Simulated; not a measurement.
# La2Cu2Si2, r2SCAN: a self-consistent calculation at fixed positions

Program: an electronic-structure code (development build), plane waves with its own PAW datasets. The cell matches entry 1542213 of the Crystallography Open Database, at 0.996 times its volume per atom.

## Input

Lengths are in Å, energies in eV and positions fractional. Keys for the starting density, mixing and convergence are left out.

```yaml
crystal:
  lattice:
    - [4.25863982, 0.0, 0.0]
    - [-2.12931991, 3.68809192, 0.0]
    - [0.0, 0.0, 8.14184035]
  atoms:
    - { symbol: La, position: [0.0, 0.0, 0.0] }
    - { symbol: La, position: [0.0, 0.0, 0.5] }
    - { symbol: Cu, position: [0.3333, 0.6667, 0.25] }
    - { symbol: Cu, position: [0.6666, 0.3333, 0.75] }
    - { symbol: Si, position: [0.3333, 0.6667, 0.75] }
    - { symbol: Si, position: [0.6666, 0.3333, 0.25] }
kpoints:
  mp_grid: { grid: [5, 5, 3], shift: [0.0, 0.0, 0.0] }
magnetization:
  spin_polarized: false
scf:
  occupations: { method: fermi_dirac, width: 0.014 }
  lower_state_search: "off"
hamiltonian:
  pseudopotentials: { kind: paw }
  xc: r2scan
basis:
  ecutwfc: 500
```

## Result

- Free energy: -27073.9556 eV per cell, -4512.3259 eV per atom (its zero depends on the PAW datasets)
- Energy extrapolated to zero smearing: -27073.9554 eV per cell
- Valence electrons: 68
- k-points at the start of the run: 18
- Spin: not polarised

Electrons near each atom are the smooth valence density's integral over a sphere (radii in Å: La 1.40, Cu 1.40, Si 1.40). The spheres may overlap, only waves up to 11 Å⁻¹ are summed, and the values aren't ionic charges.

| Atom | Electrons |
|---|---|
| La 1 | 8.19 |
| La 2 | 8.19 |
| Cu 3 | 18.72 |
| Cu 4 | 18.72 |
| Si 5 | 3.45 |
| Si 6 | 3.45 |

Long-wave Fourier components of the smooth valence density, as its integral over the cell times exp(-iG·r), in electrons:

| h k l | d, Å | Re | Im |
|---|---|---|---|
| 0 0 2 | 4.071 | -24.8 | 0.00 |
| 0 1 0 | 3.688 | -6.87 | 0.00 |
| 1 0 0 | 3.688 | -6.88 | -0.01 |
| 1 -1 0 | 3.688 | -6.88 | -0.01 |
| 0 1 1 | 3.360 | 23.9 | 0.00 |
| 0 1 -1 | 3.360 | -23.9 | 0.00 |
| 1 0 1 | 3.360 | -23.9 | -0.01 |
| 1 0 -1 | 3.360 | 23.9 | 0.01 |
| 1 -1 1 | 3.360 | 23.9 | 0.01 |
| 1 -1 -1 | 3.360 | -23.9 | -0.01 |
| 0 1 2 | 2.733 | 21.4 | 0.00 |
| 0 1 -2 | 2.733 | 21.4 | 0.00 |
| 1 0 2 | 2.733 | 21.4 | 0.00 |
| 1 0 -2 | 2.733 | 21.4 | 0.00 |

This state isn't known to be the ground state.
